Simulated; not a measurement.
# Sn4Sr, r2SCAN: a self-consistent calculation at fixed positions

Program: an electronic-structure code (development build), plane waves with its own PAW datasets. The cell is a known structure type with other elements put in, at an estimated volume. It was generated, and needn't be a real material.

## Input

Lengths are in Å, energies in eV and positions fractional. Keys for the starting density, mixing and convergence are left out.

```yaml
crystal:
  lattice:
    - [0.0, 4.926434, 0.0]
    - [4.926434, 0.0, 0.0]
    - [2.463217, 2.463217, -5.839337]
  atoms:
    - { symbol: Sn, position: [0.75, 0.25, 0.5] }
    - { symbol: Sn, position: [0.25, 0.75, 0.5] }
    - { symbol: Sn, position: [0.377, 0.377, 0.246] }
    - { symbol: Sn, position: [0.623, 0.623, 0.754] }
    - { symbol: Sr, position: [0.0, 0.0, 0.0] }
kpoints:
  mp_grid: { grid: [4, 4, 3], shift: [0.0, 0.0, 0.5] }
magnetization:
  spin_polarized: false
scf:
  occupations: { method: fermi_dirac, width: 0.03 }
  lower_state_search: "off"
hamiltonian:
  pseudopotentials: { kind: paw }
  xc: r2scan
basis:
  ecutwfc: 500
```

## Result

- Free energy: -27709.9657 eV per cell, -5541.9931 eV per atom (its zero depends on the PAW datasets)
- Energy extrapolated to zero smearing: -27709.9619 eV per cell
- Valence electrons: 66
- k-points at the start of the run: 17
- Spin: not polarised

Electrons near each atom are the smooth valence density's integral over a sphere (radii in Å: Sn 1.40, Sr 1.40). The spheres may overlap, only waves up to 11 Å⁻¹ are summed, and the values aren't ionic charges.

| Atom | Electrons |
|---|---|
| Sn 1 | 12.34 |
| Sn 2 | 12.34 |
| Sn 3 | 12.38 |
| Sn 4 | 12.38 |
| Sr 5 | 7.96 |

Long-wave Fourier components of the smooth valence density, as the integral over the cell of the density times exp(-iG·r), in electrons:

| h k l | d, Å | Re | Im |
|---|---|---|---|
| 0 0 1 | 5.839 | -15.4 | 0.00 |
| 0 1 0 | 4.539 | -8.82 | 0.00 |
| 0 1 1 | 4.539 | -8.80 | 0.00 |
| 1 0 0 | 4.539 | -8.82 | 0.00 |
| 1 0 1 | 4.539 | -8.80 | 0.00 |
| 1 1 1 | 3.483 | 5.30 | 0.00 |
| 1 -1 0 | 3.483 | 5.27 | 0.00 |
| 0 1 2 | 3.054 | 16.0 | 0.00 |
| 0 1 -1 | 3.054 | 15.9 | 0.00 |
| 1 0 2 | 3.054 | 16.0 | 0.00 |
| 1 0 -1 | 3.054 | 15.9 | 0.00 |
| 1 1 0 | 2.992 | 21.2 | 0.00 |
| 1 1 2 | 2.992 | 21.2 | 0.00 |
| 1 -1 1 | 2.992 | 21.2 | 0.00 |

This state isn't known to be the ground state.
